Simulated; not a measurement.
# Ti2Ag2, LDA with spin-orbit coupling: a self-consistent calculation at fixed positions

Program: an electronic-structure code (development build), plane waves with its own PAW datasets. The cell is a known structure type with other elements put in, at an estimated volume. It was generated, and needn't be a real material.

## Input

Lengths are in Å, energies in eV and positions fractional. Keys for the starting density, mixing and convergence are left out.

```yaml
crystal:
  lattice:
    - [2.99466448, 0.0, 0.0]
    - [-1.49733274, 2.59346895, 0.0]
    - [-1.49733274, 0.86448965, 9.01921063]
  atoms:
    - { symbol: Ti, position: [0.37457, 0.62543, 0.12371], spin: 1, spin_axis: [-0.16305, 0.09414, 0.98212] }
    - { symbol: Ti, position: [0.62543, 0.37457, 0.87629], spin: 1, spin_axis: [-0.16305, 0.09414, 0.98212] }
    - { symbol: Ag, position: [0.8782, 0.1218, 0.6346] }
    - { symbol: Ag, position: [0.1218, 0.8782, 0.3654] }
kpoints:
  mp_grid: { grid: [7, 7, 2], shift: [0.0, 0.0, 0.5] }
magnetization:
  noncollinear: true
  spin_orbit: true
scf:
  occupations: { method: fermi_dirac }
hamiltonian:
  pseudopotentials: { kind: paw_fr }
  xc: lda
basis:
  ecutwfc: 420
```

## Result

- Free energy: -19821.3078 eV per cell, -4955.3270 eV per atom (its zero depends on the PAW datasets)
- Energy extrapolated to zero smearing: -19821.2405 eV per cell
- Valence electrons: 62
- k-points at the start of the run: 49
- Spin: spinor wavefunctions, with every site's spin moment under 0.01 μB

Electrons near each atom are the smooth valence density's integral over a sphere (radii in Å: Ti 1.40, Ag 1.40). The spheres may overlap, only waves up to 11 Å⁻¹ are summed, and the values aren't ionic charges.

| Atom | Electrons |
|---|---|
| Ti 1 | 10.92 |
| Ti 2 | 10.92 |
| Ag 3 | 18.13 |
| Ag 4 | 18.13 |

Long-wave Fourier components of the smooth valence density, as its integral over the cell times exp(-iG·r), in electrons:

| h k l | d, Å | Re | Im |
|---|---|---|---|
| 0 0 1 | 9.019 | -7.92 | 0.00 |
| 0 0 2 | 4.510 | -3.41 | 0.00 |
| 0 0 3 | 3.006 | 10.9 | 0.00 |
| 0 1 0 | 2.582 | 7.06 | 0.00 |
| 1 -1 -1 | 2.582 | 7.06 | 0.00 |
| 1 0 0 | 2.582 | 7.06 | 0.00 |
| 0 1 1 | 2.547 | 0.80 | 0.00 |
| 1 -1 0 | 2.547 | 0.80 | 0.00 |
| 1 0 -1 | 2.547 | 0.80 | 0.00 |
| 0 1 -1 | 2.422 | -32.7 | 0.00 |
| 1 -1 -2 | 2.422 | -32.7 | 0.00 |
| 1 0 1 | 2.422 | -32.7 | 0.00 |
| 0 1 2 | 2.339 | -7.63 | 0.00 |
| 1 -1 1 | 2.339 | -7.63 | 0.00 |

This state isn't known to be the ground state.
